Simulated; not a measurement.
# Sb2Cd2Cl2Se4, PBE: a self-consistent calculation at fixed positions

Program: an electronic-structure code (development build), plane waves with its own PAW datasets. The cell is a known structure type with other elements put in, then strained and with its atoms displaced. It was generated, and needn't be a real material.

## Input

Lengths are in Å, energies in eV and positions fractional. Keys for the starting density, mixing and convergence are left out.

```yaml
crystal:
  lattice:
    - [0.025942, 3.900801, 0.012794]
    - [6.453805, -1.907709, 0.012645]
    - [0.158653, -0.030201, -9.631289]
  atoms:
    - { symbol: Sb, position: [0.285131, 0.586293, 0.307276] }
    - { symbol: Sb, position: [0.734057, 0.427698, 0.681878] }
    - { symbol: Cd, position: [0.008822, 0.001296, 0.005302] }
    - { symbol: Cd, position: [0.009298, 0.00994, 0.485659] }
    - { symbol: Cl, position: [0.398719, 0.733125, 0.918175] }
    - { symbol: Cl, position: [0.620802, 0.274307, 0.078257] }
    - { symbol: Se, position: [0.363447, 0.710935, 0.543074] }
    - { symbol: Se, position: [0.645437, 0.287549, 0.450587] }
    - { symbol: Se, position: [0.931004, 0.814866, 0.265747] }
    - { symbol: Se, position: [0.106072, 0.178053, 0.737656] }
kpoints:
  mp_grid: { grid: [5, 3, 2], shift: [0.0, 0.0, 0.5] }
magnetization:
  spin_polarized: false
scf:
  occupations: { method: fermi_dirac }
  lower_state_search: "off"
hamiltonian:
  pseudopotentials: { kind: paw }
  xc: pbe
basis:
  ecutwfc: 420
```

## Result

- Free energy: -53516.4791 eV per cell, -5351.6479 eV per atom (its zero depends on the PAW datasets)
- Energy extrapolated to zero smearing: -53516.4770 eV per cell
- Valence electrons: 148
- k-points at the start of the run: 15
- Spin: not polarised

Electrons near each atom are the smooth valence density's integral over a sphere (radii in Å: Sb 1.40, Cd 1.40, Cl 1.28, Se 1.40). The spheres may overlap, only waves up to 11 Å⁻¹ are summed, and the values aren't ionic charges.

| Atom | Electrons |
|---|---|
| Sb 1 | 13.25 |
| Sb 2 | 13.15 |
| Cd 3 | 18.53 |
| Cd 4 | 18.88 |
| Cl 5 | 6.16 |
| Cl 6 | 6.16 |
| Se 7 | 15.20 |
| Se 8 | 15.23 |
| Se 9 | 15.35 |
| Se 10 | 15.15 |

Long-wave Fourier components of the smooth valence density, as its integral over the cell times exp(-iG·r), in electrons:

| h k l | d, Å | Re | Im |
|---|---|---|---|
| 0 0 1 | 9.632 | -31.1 | -3.11 |
| 0 1 0 | 6.466 | 16.8 | -0.02 |
| 0 1 1 | 5.402 | 35.0 | -1.04 |
| 0 1 -1 | 5.335 | -10.3 | 2.01 |
| 0 0 2 | 4.816 | 18.6 | 2.38 |
| 0 1 2 | 3.888 | 22.2 | 1.20 |
| 0 1 -2 | 3.837 | 32.9 | -4.96 |
| 1 0 0 | 3.748 | 25.4 | -3.13 |
| 1 -1 0 | 3.721 | 24.1 | -2.70 |
| 1 0 -1 | 3.496 | 5.94 | 1.70 |
| 1 0 1 | 3.490 | 10.2 | -2.67 |
| 1 -1 -1 | 3.482 | 15.3 | -0.63 |
| 1 -1 1 | 3.459 | 5.67 | 0.10 |
| 0 2 0 | 3.233 | -4.47 | -3.38 |

This state isn't known to be the ground state.
